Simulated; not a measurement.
# NaCdZr2F11, r2SCAN: a self-consistent calculation at fixed positions

Program: an electronic-structure code (development build), plane waves with its own PAW datasets. The cell is a known structure type with other elements put in, at an estimated volume. It was generated, and needn't be a real material.

## Input

Lengths are in Å, energies in eV and positions fractional. Keys for the starting density, mixing and convergence are left out.

```yaml
crystal:
  lattice:
    - [4.630339, 3.435609, 0.0]
    - [4.630339, -3.435609, 0.0]
    - [3.481238, 0.0, -7.068581]
  atoms:
    - { symbol: Na, position: [0.0, 0.0, 0.0] }
    - { symbol: Cd, position: [0.0, 0.0, 0.5] }
    - { symbol: Zr, position: [0.50168, 0.50168, 0.76714] }
    - { symbol: Zr, position: [0.49832, 0.49832, 0.23286] }
    - { symbol: F, position: [0.5, 0.5, 0.5] }
    - { symbol: F, position: [0.331, 0.669, 0.0] }
    - { symbol: F, position: [0.669, 0.331, 0.0] }
    - { symbol: F, position: [0.2537, 0.2537, 0.3511] }
    - { symbol: F, position: [0.7463, 0.7463, 0.6489] }
    - { symbol: F, position: [0.2652, 0.2652, 0.8918] }
    - { symbol: F, position: [0.7348, 0.7348, 0.1082] }
    - { symbol: F, position: [0.222, 0.8012, 0.6926] }
    - { symbol: F, position: [0.1988, 0.778, 0.3074] }
    - { symbol: F, position: [0.778, 0.1988, 0.3074] }
    - { symbol: F, position: [0.8012, 0.222, 0.6926] }
kpoints:
  mp_grid: { grid: [4, 4, 3], shift: [0.5, 0.5, 0.0] }
magnetization:
  spin_polarized: false
scf:
  occupations: { method: fermi_dirac }
  lower_state_search: "off"
hamiltonian:
  pseudopotentials: { kind: paw }
  xc: r2scan
basis:
  ecutwfc: 500
```

## Result

- Free energy: -27076.2249 eV per cell, -1805.0817 eV per atom (its zero depends on the PAW datasets)
- Energy extrapolated to zero smearing: -27076.2249 eV per cell
- Valence electrons: 130
- k-points at the start of the run: 16
- Spin: not polarised

Electrons near each atom are the smooth valence density's integral over a sphere (radii in Å: Na 1.40, Cd 1.40, Zr 1.40, F 0.96). The spheres may overlap, only waves up to 11 Å⁻¹ are summed, and the values aren't ionic charges.

| Atom | Electrons |
|---|---|
| Na 1 | 8.34 |
| Cd 2 | 18.87 |
| Zr 3 | 10.24 |
| Zr 4 | 10.24 |
| F 5 | 6.79 |
| F 6 | 6.79 |
| F 7 | 6.79 |
| F 8 | 6.78 |
| F 9 | 6.78 |
| F 10 | 6.76 |
| F 11 | 6.76 |
| F 12 | 6.78 |
| F 13 | 6.78 |
| F 14 | 6.78 |
| F 15 | 6.78 |

Long-wave Fourier components of the smooth valence density, as its integral over the cell times exp(-iG·r), in electrons:

| h k l | d, Å | Re | Im |
|---|---|---|---|
| 0 0 1 | 7.069 | -8.08 | 0.00 |
| 0 1 0 | 5.295 | -0.70 | 0.00 |
| 1 0 0 | 5.295 | -0.70 | 0.00 |
| 0 1 1 | 4.961 | -15.8 | 0.00 |
| 1 0 1 | 4.961 | -15.8 | 0.00 |
| 1 1 1 | 4.570 | -9.04 | 0.00 |
| 1 1 0 | 4.154 | 57.0 | 0.00 |
| 0 1 -1 | 3.760 | -10.3 | 0.00 |
| 1 0 -1 | 3.760 | -10.3 | 0.00 |
| 1 1 2 | 3.585 | 4.84 | 0.00 |
| 0 0 2 | 3.534 | 7.58 | 0.00 |
| 1 -1 0 | 3.436 | 37.1 | 0.00 |
| 0 1 2 | 3.417 | 40.5 | 0.00 |
| 1 0 2 | 3.417 | 40.5 | 0.00 |

This state isn't known to be the ground state.
